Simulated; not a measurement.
# Cs2NaVCl6, r2SCAN with spin-orbit coupling: a self-consistent calculation at fixed positions

Program: an electronic-structure code (development build), plane waves with its own PAW datasets. The cell is strained, with displaced atoms. It was generated, and needn't be a real material.

## Input

Lengths are in Å, energies in eV and positions fractional. Keys for the starting density, mixing and convergence are left out.

```yaml
crystal:
  lattice:
    - [-0.010129, 5.060811, 5.025855]
    - [5.067172, -0.048917, 5.064644]
    - [5.032096, 5.064524, -0.013841]
  atoms:
    - { symbol: Cs, position: [0.251676, 0.246116, 0.254101] }
    - { symbol: Cs, position: [0.746249, 0.760036, 0.756317] }
    - { symbol: Na, position: [0.504288, 0.506748, 0.495784] }
    - { symbol: V, position: [0.99456, 0.006788, 0.004054] }
    - { symbol: Cl, position: [0.232571, 0.769542, 0.768593] }
    - { symbol: Cl, position: [0.77127, 0.222301, 0.772019] }
    - { symbol: Cl, position: [0.771169, 0.226483, 0.22768] }
    - { symbol: Cl, position: [0.233771, 0.763442, 0.240421] }
    - { symbol: Cl, position: [0.762563, 0.769676, 0.23525] }
    - { symbol: Cl, position: [0.232839, 0.239227, 0.768131] }
kpoints:
  mp_grid: { grid: [3, 3, 3], shift: [0.0, 0.0, 0.0] }
magnetization:
  noncollinear: true
  spin_orbit: true
scf:
  occupations: { method: fermi_dirac }
hamiltonian:
  pseudopotentials: { kind: paw_fr }
  xc: r2scan
basis:
  ecutwfc: 500
```

## Result

- Free energy: -22268.9828 eV per cell, -2226.8983 eV per atom (its zero depends on the PAW datasets)
- Energy extrapolated to zero smearing: -22268.8067 eV per cell
- Valence electrons: 82
- k-points at the start of the run: 14
- Spin: spinor wavefunctions, with every site's spin moment under 0.01 μB

Electrons near each atom are the smooth valence density's integral over a sphere (radii in Å: Cs 1.40, Na 1.40, V 1.40, Cl 1.28). The spheres may overlap, only waves up to 11 Å⁻¹ are summed, and the values aren't ionic charges.

| Atom | Electrons |
|---|---|
| Cs 1 | 6.69 |
| Cs 2 | 6.69 |
| Na 3 | 8.31 |
| V 4 | 12.24 |
| Cl 5 | 6.28 |
| Cl 6 | 6.29 |
| Cl 7 | 6.31 |
| Cl 8 | 6.27 |
| Cl 9 | 6.29 |
| Cl 10 | 6.28 |

Long-wave Fourier components of the smooth valence density, as the integral over the cell of the density times exp(-iG·r), in electrons:

| h k l | d, Å | Re | Im |
|---|---|---|---|
| 0 1 0 | 5.895 | 8.00 | -0.03 |
| 0 0 1 | 5.841 | 7.15 | -0.52 |
| 1 0 0 | 5.835 | 6.85 | 0.51 |
| 1 1 1 | 5.820 | 6.44 | -0.01 |
| 1 0 1 | 5.087 | 18.1 | 1.05 |
| 0 1 1 | 5.054 | 18.2 | -0.88 |
| 1 1 0 | 5.052 | 18.0 | 0.00 |
| 0 1 -1 | 3.603 | 16.0 | -1.12 |
| 1 -1 0 | 3.601 | 16.1 | 2.15 |
| 1 2 1 | 3.582 | 15.9 | -1.31 |
| 1 1 2 | 3.570 | 15.9 | -1.37 |
| 2 1 1 | 3.566 | 15.8 | -0.48 |
| 1 0 -1 | 3.564 | 15.9 | 0.68 |
| 1 -1 1 | 3.081 | 0.55 | 0.42 |

A later search on this cell and these settings reached a state 129 meV per atom lower, so the state above isn't the ground state.
